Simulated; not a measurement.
# Ni4Si2Cl8, r2SCAN: a self-consistent calculation at fixed positions

Program: an electronic-structure code (development build), plane waves with its own PAW datasets. The cell is a known structure type with other elements put in, at an estimated volume. It was generated, and needn't be a real material.

## Input

Lengths are in Å, energies in eV and positions fractional. Keys for the starting density, mixing and convergence are left out.

```yaml
crystal:
  lattice:
    - [0.0, 5.19718771, 5.19718771]
    - [5.19718771, 0.0, 5.19718771]
    - [5.19718771, 5.19718771, 0.0]
  atoms:
    - { symbol: Ni, position: [0.625, 0.625, 0.625] }
    - { symbol: Ni, position: [0.125, 0.625, 0.625] }
    - { symbol: Ni, position: [0.625, 0.625, 0.125] }
    - { symbol: Ni, position: [0.625, 0.125, 0.625] }
    - { symbol: Si, position: [0.0, 0.0, 0.0] }
    - { symbol: Si, position: [0.25, 0.25, 0.25] }
    - { symbol: Cl, position: [0.3685, 0.3685, 0.3685] }
    - { symbol: Cl, position: [0.3555, 0.8815, 0.8815] }
    - { symbol: Cl, position: [0.3685, 0.3685, 0.8945] }
    - { symbol: Cl, position: [0.8815, 0.3555, 0.8815] }
    - { symbol: Cl, position: [0.8945, 0.3685, 0.3685] }
    - { symbol: Cl, position: [0.8815, 0.8815, 0.8815] }
    - { symbol: Cl, position: [0.3685, 0.8945, 0.3685] }
    - { symbol: Cl, position: [0.8815, 0.8815, 0.3555] }
kpoints:
  mp_grid: { grid: [3, 3, 3], shift: [0.0, 0.0, 0.0] }
magnetization:
  spin_polarized: false
scf:
  occupations: { method: fermi_dirac }
  lower_state_search: "off"
hamiltonian:
  pseudopotentials: { kind: paw }
  xc: r2scan
basis:
  ecutwfc: 500
```

## Result

- Free energy: -33326.5084 eV per cell, -2380.4649 eV per atom (its zero depends on the PAW datasets)
- Energy extrapolated to zero smearing: -33326.3015 eV per cell
- Valence electrons: 136
- k-points at the start of the run: 4
- Spin: not polarised

Electrons near each atom are the smooth valence density's integral over a sphere (radii in Å: Ni 1.38, Si 1.40, Cl 1.28). The spheres may overlap, only waves up to 11 Å⁻¹ are summed, and the values aren't ionic charges.

| Atom | Electrons |
|---|---|
| Ni 1 | 17.08 |
| Ni 2 | 17.08 |
| Ni 3 | 17.08 |
| Ni 4 | 17.08 |
| Si 5 | 3.97 |
| Si 6 | 3.97 |
| Cl 7 | 6.29 |
| Cl 8 | 6.29 |
| Cl 9 | 6.29 |
| Cl 10 | 6.29 |
| Cl 11 | 6.29 |
| Cl 12 | 6.29 |
| Cl 13 | 6.29 |
| Cl 14 | 6.29 |

Long-wave Fourier components of the smooth valence density, as its integral over the cell times exp(-iG·r), in electrons:

| h k l | d, Å | Re | Im |
|---|---|---|---|
| 0 0 1 | 6.001 | -18.7 | 18.7 |
| 0 1 0 | 6.001 | -18.7 | 18.7 |
| 1 0 0 | 6.001 | -18.7 | 18.7 |
| 1 1 1 | 6.001 | -18.7 | -18.7 |
| 0 1 -1 | 3.675 | 3.25 | 0.00 |
| 1 0 -1 | 3.675 | 3.25 | 0.00 |
| 1 1 2 | 3.675 | 3.25 | 0.00 |
| 1 2 1 | 3.675 | 3.25 | 0.00 |
| 1 -1 0 | 3.675 | 3.25 | 0.00 |
| 2 1 1 | 3.675 | 3.25 | 0.00 |
| 0 1 2 | 3.134 | 21.3 | 21.3 |
| 0 2 1 | 3.134 | 21.3 | 21.3 |
| 1 0 2 | 3.134 | 21.3 | 21.3 |
| 1 1 -1 | 3.134 | 21.3 | -21.3 |

This state isn't known to be the ground state.
